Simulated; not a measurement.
# Dy2O2Cl2, BLYP: a self-consistent calculation at fixed positions

Program: an electronic-structure code (development build), plane waves with its own PAW datasets. The cell is a known structure type with other elements put in, at an estimated volume. It was generated, and needn't be a real material.

## Input

Lengths are in Å, energies in eV and positions fractional. Keys for the starting density, mixing and convergence are left out.

```yaml
crystal:
  lattice:
    - [3.94004, 0.0, 0.0]
    - [0.0, 3.94004, 0.0]
    - [0.0, 0.0, 6.681774]
  atoms:
    - { symbol: Dy, position: [0.0, 0.5, 0.17] }
    - { symbol: Dy, position: [0.5, 0.0, 0.83] }
    - { symbol: O, position: [0.0, 0.0, 0.0] }
    - { symbol: O, position: [0.5, 0.5, 0.0] }
    - { symbol: Cl, position: [0.0, 0.5, 0.63] }
    - { symbol: Cl, position: [0.5, 0.0, 0.37] }
kpoints:
  mp_grid: { grid: [5, 5, 3], shift: [0.0, 0.0, 0.0] }
magnetization:
  spin_polarized: false
scf:
  occupations: { method: fermi_dirac, width: 0.0543 }
  lower_state_search: "off"
hamiltonian:
  pseudopotentials: { kind: paw }
  xc: blyp
basis:
  ecutwfc: 420
```

## Result

- Free energy: -24566.9901 eV per cell, -4094.4984 eV per atom (its zero depends on the PAW datasets)
- Energy extrapolated to zero smearing: -24566.7815 eV per cell
- Valence electrons: 66
- k-points at the start of the run: 12
- Spin: not polarised

Electrons near each atom are the smooth valence density's integral over a sphere (radii in Å: Dy 1.40, O 0.95, Cl 1.28). The spheres may overlap, only waves up to 11 Å⁻¹ are summed, and the values aren't ionic charges.

| Atom | Electrons |
|---|---|
| Dy 1 | 17.89 |
| Dy 2 | 17.89 |
| O 3 | 5.71 |
| O 4 | 5.71 |
| Cl 5 | 6.26 |
| Cl 6 | 6.26 |

Long-wave Fourier components of the smooth valence density, as its integral over the cell times exp(-iG·r), in electrons:

| h k l | d, Å | Re | Im |
|---|---|---|---|
| 0 0 1 | 6.682 | 20.2 | 0.00 |
| 0 1 1 | 3.394 | 0.00 | 17.9 |
| 0 1 -1 | 3.394 | 0.00 | -17.9 |
| 1 0 1 | 3.394 | 0.00 | -17.9 |
| 1 0 -1 | 3.394 | 0.00 | 17.9 |
| 0 0 2 | 3.341 | -5.26 | 0.00 |
| 1 1 0 | 2.786 | -21.6 | 0.00 |
| 1 -1 0 | 2.786 | -21.6 | 0.00 |
| 1 1 1 | 2.571 | 1.11 | 0.00 |
| 1 1 -1 | 2.571 | 1.11 | 0.00 |
| 1 -1 1 | 2.571 | 1.11 | 0.00 |
| 1 -1 -1 | 2.571 | 1.11 | 0.00 |
| 0 1 2 | 2.548 | 0.00 | 24.2 |
| 0 1 -2 | 2.548 | 0.00 | -24.2 |

A later search on this cell and these settings reached a state 30 meV per atom lower, so the state above isn't the ground state.
